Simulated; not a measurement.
# Au6Hg6Gd6Mn6Si6, PBE: a self-consistent calculation at fixed positions

Program: an electronic-structure code (development build), plane waves with its own PAW datasets. The cell is a stack of two films. It was generated, and needn't be a real material.

## Input

Lengths are in Å, energies in eV and positions fractional. Keys for the starting density, mixing and convergence are left out.

```yaml
crystal:
  lattice:
    - [4.170835, 0.0444, 0.000399]
    - [1.00859, -6.987439, -0.078072]
    - [0.002103, 0.248278, 22.460596]
  atoms:
    - { symbol: Au, position: [0.617237, 0.536876, 0.041738] }
    - { symbol: Au, position: [0.242328, 0.186107, 0.18545] }
    - { symbol: Au, position: [0.953787, 0.859235, 0.322874] }
    - { symbol: Au, position: [0.481649, 0.881072, 0.100654] }
    - { symbol: Au, position: [0.090239, 0.54266, 0.250611] }
    - { symbol: Au, position: [0.788984, 0.229499, 0.392046] }
    - { symbol: Hg, position: [0.995815, 0.812914, 0.027686] }
    - { symbol: Hg, position: [0.632129, 0.493419, 0.179582] }
    - { symbol: Hg, position: [0.313617, 0.201961, 0.316731] }
    - { symbol: Hg, position: [0.263647, 0.259354, 0.041371] }
    - { symbol: Hg, position: [0.966552, 0.927418, 0.195896] }
    - { symbol: Hg, position: [0.606686, 0.620879, 0.339551] }
    - { symbol: Gd, position: [0.8467, 0.933905, 0.484106] }
    - { symbol: Gd, position: [0.787841, 0.94412, 0.662094] }
    - { symbol: Gd, position: [0.839646, 0.983156, 0.847931] }
    - { symbol: Gd, position: [0.294512, 0.647724, 0.578273] }
    - { symbol: Gd, position: [0.313847, 0.644814, 0.756769] }
    - { symbol: Gd, position: [0.372609, 0.664019, 0.929913] }
    - { symbol: Mn, position: [0.799773, 0.287103, 0.574088] }
    - { symbol: Mn, position: [0.770183, 0.312415, 0.753575] }
    - { symbol: Mn, position: [0.84327, 0.299567, 0.934467] }
    - { symbol: Mn, position: [0.324065, 0.311554, 0.479365] }
    - { symbol: Mn, position: [0.30095, 0.301387, 0.656621] }
    - { symbol: Mn, position: [0.331171, 0.291135, 0.847373] }
    - { symbol: Si, position: [0.811755, 0.53538, 0.488711] }
    - { symbol: Si, position: [0.820253, 0.527945, 0.669934] }
    - { symbol: Si, position: [0.815283, 0.511375, 0.852208] }
    - { symbol: Si, position: [0.323585, 0.06371, 0.56893] }
    - { symbol: Si, position: [0.294653, 0.101187, 0.762459] }
    - { symbol: Si, position: [0.324346, 0.095907, 0.94067] }
kpoints:
  mp_grid: { grid: [4, 3, 1], shift: [0.0, 0.0, 0.0] }
magnetization:
  spin_polarized: false
scf:
  occupations: { method: fermi_dirac }
  lower_state_search: "off"
hamiltonian:
  pseudopotentials: { kind: paw }
  xc: pbe
basis:
  ecutwfc: 420
```

## Result

- Free energy: -244933.7315 eV per cell, -8164.4577 eV per atom (its zero depends on the PAW datasets)
- Energy extrapolated to zero smearing: -244930.9547 eV per cell
- Valence electrons: 456
- k-points at the start of the run: 7
- Spin: not polarised

Electrons near each atom are the smooth valence density's integral over a sphere (radii in Å: Au 1.40, Hg 1.40, Gd 1.40, Mn 1.40, Si 1.40). The spheres may overlap, only waves up to 11 Å⁻¹ are summed, and the values aren't ionic charges.

| Atom | Electrons |
|---|---|
| Au 1 | 17.92 |
| Au 2 | 17.98 |
| Au 3 | 17.92 |
| Au 4 | 17.84 |
| Au 5 | 17.93 |
| Au 6 | 17.85 |
| Hg 7 | 18.72 |
| Hg 8 | 18.61 |
| Hg 9 | 18.59 |
| Hg 10 | 18.62 |
| Hg 11 | 18.77 |
| Hg 12 | 18.68 |
| Gd 13 | 15.86 |
| Gd 14 | 15.88 |
| Gd 15 | 15.93 |
| Gd 16 | 15.92 |
| Gd 17 | 15.89 |
| Gd 18 | 15.98 |
| Mn 19 | 14.35 |
| Mn 20 | 14.47 |
| Mn 21 | 14.49 |
| Mn 22 | 14.19 |
| Mn 23 | 14.39 |
| Mn 24 | 14.61 |
| Si 25 | 3.22 |
| Si 26 | 3.45 |
| Si 27 | 3.49 |
| Si 28 | 3.41 |
| Si 29 | 3.43 |
| Si 30 | 3.43 |

Long-wave Fourier components of the smooth valence density, as its integral over the cell times exp(-iG·r), in electrons:

| h k l | d, Å | Re | Im |
|---|---|---|---|
| 0 0 1 | 22.456 | 20.4 | -35.7 |
| 0 0 2 | 11.228 | -14.1 | -9.31 |
| 0 0 3 | 7.486 | 17.5 | 12.0 |
| 0 1 0 | 6.997 | -14.1 | -28.4 |
| 0 1 -1 | 6.722 | -23.1 | 25.7 |
| 0 1 1 | 6.638 | 9.37 | 14.0 |
| 0 1 -2 | 5.998 | -12.9 | 2.29 |
| 0 1 2 | 5.880 | 17.1 | 0.71 |
| 0 0 4 | 5.614 | 1.92 | -24.7 |
| 0 1 -3 | 5.169 | -14.8 | 32.7 |
| 0 1 3 | 5.056 | -17.8 | 4.23 |
| 0 0 5 | 4.491 | 9.12 | -0.04 |
| 0 1 -4 | 4.427 | -52.7 | 6.73 |
| 0 1 4 | 4.332 | -5.08 | 18.9 |

This state isn't known to be the ground state.
